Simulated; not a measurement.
# Rb4S6Ga2, a composed functional: a self-consistent calculation at fixed positions

Program: an electronic-structure code (development build), plane waves with its own PAW datasets. The cell is a known structure type with other elements put in, at an estimated volume. It was generated, and needn't be a real material.

## Input

Lengths are in Å, energies in eV and positions fractional. Keys for the starting density, mixing and convergence are left out.

```yaml
crystal:
  lattice:
    - [0.0, 6.979689, 0.0]
    - [6.726492, -3.489844, 0.0]
    - [-1.147419, 3.489844, -7.923513]
  atoms:
    - { symbol: Rb, position: [0.5803, 0.79896, 0.63836] }
    - { symbol: Rb, position: [0.4197, 0.20104, 0.36164] }
    - { symbol: Rb, position: [0.80583, 0.42356, 0.8119] }
    - { symbol: Rb, position: [0.19417, 0.57644, 0.1881] }
    - { symbol: S, position: [0.1122, 0.8323, 0.6079] }
    - { symbol: S, position: [0.8878, 0.1677, 0.3921] }
    - { symbol: S, position: [0.2874, 0.3531, 0.7783] }
    - { symbol: S, position: [0.7126, 0.6469, 0.2217] }
    - { symbol: S, position: [0.2346, 0.0, 0.0] }
    - { symbol: S, position: [0.7654, 0.0, 0.0] }
    - { symbol: Ga, position: [0.1155, 0.0527, 0.8217] }
    - { symbol: Ga, position: [0.8845, 0.9473, 0.1783] }
kpoints:
  mp_grid: { grid: [3, 3, 3], shift: [0.0, 0.5, 0.5] }
magnetization:
  spin_polarized: false
scf:
  occupations: { method: fermi_dirac, width: 0.0151 }
  lower_state_search: "off"
hamiltonian:
  pseudopotentials: { kind: paw }
  xc: { exchange: r2scan, correlation: pbesol }
basis:
  ecutwfc: 500
```

## Result

- Free energy: -26192.8128 eV per cell, -2182.7344 eV per atom (its zero depends on the PAW datasets)
- Energy extrapolated to zero smearing: -26192.8022 eV per cell
- Valence electrons: 98
- k-points at the start of the run: 10
- Spin: not polarised

Electrons near each atom are the smooth valence density's integral over a sphere (radii in Å: Rb 1.40, S 1.32, Ga 1.40). The spheres may overlap, only waves up to 11 Å⁻¹ are summed, and the values aren't ionic charges.

| Atom | Electrons |
|---|---|
| Rb 1 | 7.47 |
| Rb 2 | 7.47 |
| Rb 3 | 7.47 |
| Rb 4 | 7.47 |
| S 5 | 5.39 |
| S 6 | 5.39 |
| S 7 | 5.41 |
| S 8 | 5.41 |
| S 9 | 5.42 |
| S 10 | 5.42 |
| Ga 11 | 12.86 |
| Ga 12 | 12.86 |

Long-wave Fourier components of the smooth valence density, as its integral over the cell times exp(-iG·r), in electrons:

| h k l | d, Å | Re | Im |
|---|---|---|---|
| 0 0 1 | 7.923 | 10.6 | 0.00 |
| 0 1 0 | 6.657 | 22.8 | 0.00 |
| 1 0 0 | 5.893 | 16.0 | 0.00 |
| 1 -1 1 | 5.893 | 16.0 | 0.00 |
| 1 0 1 | 5.634 | 21.7 | 0.00 |
| 1 -1 0 | 5.634 | 21.7 | 0.00 |
| 0 1 -1 | 5.500 | 2.02 | 0.00 |
| 0 1 1 | 4.771 | 11.3 | 0.00 |
| 1 0 -1 | 4.155 | 1.01 | 0.00 |
| 1 -1 2 | 4.155 | 1.01 | 0.00 |
| 0 0 2 | 3.962 | -20.3 | 0.00 |
| 1 0 2 | 3.890 | -0.60 | 0.00 |
| 1 -1 -1 | 3.890 | -0.60 | 0.00 |
| 1 1 0 | 3.748 | 6.35 | 0.00 |

This state isn't known to be the ground state.
